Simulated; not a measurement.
# Cu3SbS4, r2SCAN: a self-consistent calculation at fixed positions

Program: an electronic-structure code (development build), plane waves with its own PAW datasets. The cell matches entry 9011133 of the Crystallography Open Database, at 1.039 times its volume per atom.

## Input

Lengths are in Å, energies in eV and positions fractional. Keys for the starting density, mixing and convergence are left out.

```yaml
crystal:
  lattice:
    - [-2.72720416, 2.72720416, 5.44630521]
    - [2.72720416, -2.72720416, 5.44630521]
    - [2.72720416, 2.72720416, -5.44630521]
  atoms:
    - { symbol: Cu, position: [0.5, 0.5, 0.0] }
    - { symbol: Cu, position: [0.75, 0.25, 0.5] }
    - { symbol: Cu, position: [0.25, 0.75, 0.5] }
    - { symbol: Sb, position: [0.0, 0.0, 0.0] }
    - { symbol: S, position: [0.387, 0.387, 0.51] }
    - { symbol: S, position: [0.613, 0.123, 0.0] }
    - { symbol: S, position: [0.877, 0.877, 0.49] }
    - { symbol: S, position: [0.123, 0.613, 0.0] }
kpoints:
  mp_grid: { grid: [4, 4, 5], shift: [0.5, 0.5, 0.5] }
magnetization:
  spin_polarized: true
scf:
  occupations: { method: methfessel_paxton, width: 0.0157 }
hamiltonian:
  pseudopotentials: { kind: paw }
  xc: r2scan
basis:
  ecutwfc: 500
```

## Result

- Free energy: -30018.4974 eV per cell, -3752.3122 eV per atom (its zero depends on the PAW datasets)
- Energy extrapolated to zero smearing: -30018.4974 eV per cell
- Valence electrons: 96
- k-points at the start of the run: 26
- Spin: collinear, with every site's spin moment under 0.01 μB

Electrons near each atom are the smooth valence density's integral over a sphere (radii in Å: Cu 1.40, Sb 1.40, S 1.32). The spheres may overlap, only waves up to 11 Å⁻¹ are summed, and the values aren't ionic charges.

| Atom | Electrons |
|---|---|
| Cu 1 | 18.53 |
| Cu 2 | 18.73 |
| Cu 3 | 18.73 |
| Sb 4 | 13.15 |
| S 5 | 5.42 |
| S 6 | 5.42 |
| S 7 | 5.42 |
| S 8 | 5.42 |

Long-wave Fourier components of the smooth valence density, as its integral over the cell times exp(-iG·r), in electrons:

| h k l | d, Å | Re | Im |
|---|---|---|---|
| 1 1 -1 | 5.446 | -6.72 | 0.00 |
| 0 1 0 | 4.877 | -5.65 | 0.00 |
| 0 1 -1 | 4.877 | -5.65 | 0.00 |
| 1 0 0 | 4.877 | -5.65 | 0.00 |
| 1 0 -1 | 4.877 | -5.65 | 0.00 |
| 1 -1 0 | 3.857 | -5.68 | 0.00 |
| 0 0 1 | 3.857 | -5.68 | 0.00 |
| 0 2 -1 | 3.147 | 53.7 | -11.3 |
| 1 1 0 | 3.147 | 53.7 | 11.3 |
| 2 0 -1 | 3.147 | 53.7 | -11.3 |
| 1 1 -2 | 3.147 | 53.7 | 11.3 |
| 1 2 -2 | 3.022 | -5.66 | 0.00 |
| 1 2 -1 | 3.022 | -5.66 | 0.00 |
| 2 1 -2 | 3.022 | -5.66 | 0.00 |

This state isn't known to be the ground state.
